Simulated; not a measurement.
# Ce2Mn2P2, a composed functional: a self-consistent calculation at fixed positions

Program: an electronic-structure code (development build), plane waves with its own PAW datasets. The cell is a known structure type with other elements put in, at an estimated volume. It was generated, and needn't be a real material.

## Input

Lengths are in Å, energies in eV and positions fractional. Keys for the starting density, mixing and convergence are left out.

```yaml
crystal:
  lattice:
    - [3.92504606, 0.0, 0.0]
    - [0.0, 3.92504606, 0.0]
    - [0.0, 0.0, 8.02260107]
  atoms:
    - { symbol: Ce, position: [0.25, 0.25, 0.6713] }
    - { symbol: Ce, position: [0.75, 0.75, 0.3287] }
    - { symbol: Mn, position: [0.25, 0.25, 0.052] }
    - { symbol: Mn, position: [0.75, 0.75, 0.948] }
    - { symbol: P, position: [0.25, 0.25, 0.3365] }
    - { symbol: P, position: [0.75, 0.75, 0.6635] }
kpoints:
  mp_grid: { grid: [5, 5, 3], shift: [0.0, 0.0, 0.5] }
magnetization:
  spin_polarized: false
scf:
  occupations: { method: cold, width: 0.0394 }
  lower_state_search: standard
hamiltonian:
  pseudopotentials: { kind: paw }
  xc: { exchange: r2scan, correlation: pbe }
basis:
  ecutwfc: 500
```

## Result

- Free energy: -22503.6072 eV per cell, -3750.6012 eV per atom (its zero depends on the PAW datasets)
- Energy extrapolated to zero smearing: -22503.6071 eV per cell
- Valence electrons: 64
- k-points at the start of the run: 12
- Spin: not polarised

Electrons near each atom are the smooth valence density's integral over a sphere (radii in Å: Ce 1.40, Mn 1.40, P 1.39). The spheres may overlap, only waves up to 11 Å⁻¹ are summed, and the values aren't ionic charges.

| Atom | Electrons |
|---|---|
| Ce 1 | 9.40 |
| Ce 2 | 9.40 |
| Mn 3 | 14.18 |
| Mn 4 | 14.18 |
| P 5 | 4.96 |
| P 6 | 4.96 |

Long-wave Fourier components of the smooth valence density, as its integral over the cell times exp(-iG·r), in electrons:

| h k l | d, Å | Re | Im |
|---|---|---|---|
| 0 0 1 | 8.023 | 12.5 | 0.00 |
| 0 0 2 | 4.011 | 9.13 | 0.00 |
| 0 1 1 | 3.526 | -1.45 | 0.00 |
| 0 1 -1 | 3.526 | 1.45 | 0.00 |
| 1 0 1 | 3.526 | -1.45 | 0.00 |
| 1 0 -1 | 3.526 | 1.45 | 0.00 |
| 0 1 2 | 2.805 | -16.0 | 0.00 |
| 0 1 -2 | 2.805 | 16.0 | 0.00 |
| 1 0 2 | 2.805 | -16.0 | 0.00 |
| 1 0 -2 | 2.805 | 16.0 | 0.00 |
| 1 1 0 | 2.775 | -30.3 | 0.00 |
| 1 -1 0 | 2.775 | 30.3 | 0.00 |
| 0 0 3 | 2.674 | 20.5 | 0.00 |
| 1 1 1 | 2.623 | -13.2 | 0.00 |

This state isn't known to be the ground state.
